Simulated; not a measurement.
# F6FeSn, PBE with spin-orbit coupling: a self-consistent calculation at fixed positions

Program: an electronic-structure code (development build), plane waves with its own PAW datasets. The cell is strained, with displaced atoms. It was generated, and needn't be a real material.

## Input

Lengths are in Å, energies in eV and positions fractional. Keys for the starting density, mixing and convergence are left out.

```yaml
crystal:
  lattice:
    - [5.205109, 0.017544, -0.042957]
    - [-2.587361, 4.474104, 0.192378]
    - [-2.635701, 1.661052, 4.542013]
  atoms:
    - { symbol: F, position: [0.39108, 0.993008, 0.25101] }
    - { symbol: F, position: [0.048762, 0.214652, 0.24339] }
    - { symbol: F, position: [0.805013, 0.564826, 0.261911] }
    - { symbol: F, position: [0.580753, 0.014819, 0.757557] }
    - { symbol: F, position: [0.962577, 0.753892, 0.770733] }
    - { symbol: F, position: [0.194934, 0.42458, 0.765326] }
    - { symbol: Fe, position: [0.496877, 0.498977, 0.499781], spin: 4, spin_axis: [-0.47854, 0.30158, 0.82465] }
    - { symbol: Sn, position: [0.996969, 0.990111, 0.989459] }
kpoints:
  mp_grid: { grid: [4, 4, 4], shift: [0.0, 0.0, 0.5] }
magnetization:
  noncollinear: true
  spin_orbit: true
scf:
  occupations: { method: fermi_dirac }
hamiltonian:
  pseudopotentials: { kind: paw_fr }
  xc: pbe
basis:
  ecutwfc: 420
```

## Result

- Free energy: -15356.4314 eV per cell, -1919.5539 eV per atom (its zero depends on the PAW datasets)
- Energy extrapolated to zero smearing: -15356.3760 eV per cell
- Valence electrons: 72
- k-points at the start of the run: 64
- Spin: spinor wavefunctions
- Total spin moment of the cell: about (1.1, 3.5, 1.4) μB

Electrons near each atom are the smooth valence density's integral over a sphere (radii in Å: F 0.96, Fe 1.40, Sn 1.40). The spheres may overlap, only waves up to 11 Å⁻¹ are summed, and the values aren't ionic charges. The spin moments are the program's own, under a smooth weight round each atom that overlaps its neighbours', so an atom can show some of a neighbour's spin and they needn't add up to the total.

| Atom | Electrons | Spin moment (x, y, z), μB |
|---|---|---|
| F 1 | 6.77 | 0.01, 0.04, 0.02 |
| F 2 | 6.69 | 0.02, 0.08, 0.03 |
| F 3 | 6.72 | 0.02, 0.05, 0.02 |
| F 4 | 6.72 | 0.02, 0.06, 0.03 |
| F 5 | 6.69 | 0.02, 0.07, 0.03 |
| F 6 | 6.74 | 0.01, 0.04, 0.02 |
| Fe 7 | 14.56 | 0.98, 3.13, 1.28 |
| Sn 8 | 13.16 | 0.00, 0.01, 0.00 |

Long-wave Fourier components of the smooth valence density, as its integral over the cell times exp(-iG·r), in electrons:

| h k l | d, Å | Re | Im |
|---|---|---|---|
| 0 0 1 | 4.453 | -1.41 | 0.54 |
| 1 -1 -1 | 4.321 | 4.47 | 1.28 |
| 1 0 0 | 4.308 | 3.11 | -1.42 |
| 0 1 0 | 4.146 | -0.31 | -0.04 |
| 0 1 1 | 3.857 | 16.1 | 0.32 |
| 1 0 -1 | 3.699 | 20.9 | -0.35 |
| 1 -1 0 | 3.634 | 16.8 | -2.05 |
| 1 -1 -2 | 2.750 | 20.8 | 0.46 |
| 1 0 1 | 2.716 | 19.9 | -0.19 |
| 2 -1 -1 | 2.602 | 4.05 | -1.32 |
| 1 1 0 | 2.596 | 0.99 | 0.00 |
| 0 1 -1 | 2.582 | 22.4 | 0.92 |
| 1 -2 -1 | 2.579 | 7.25 | 0.43 |
| 0 1 2 | 2.376 | -7.00 | 0.73 |

This state isn't known to be the ground state.
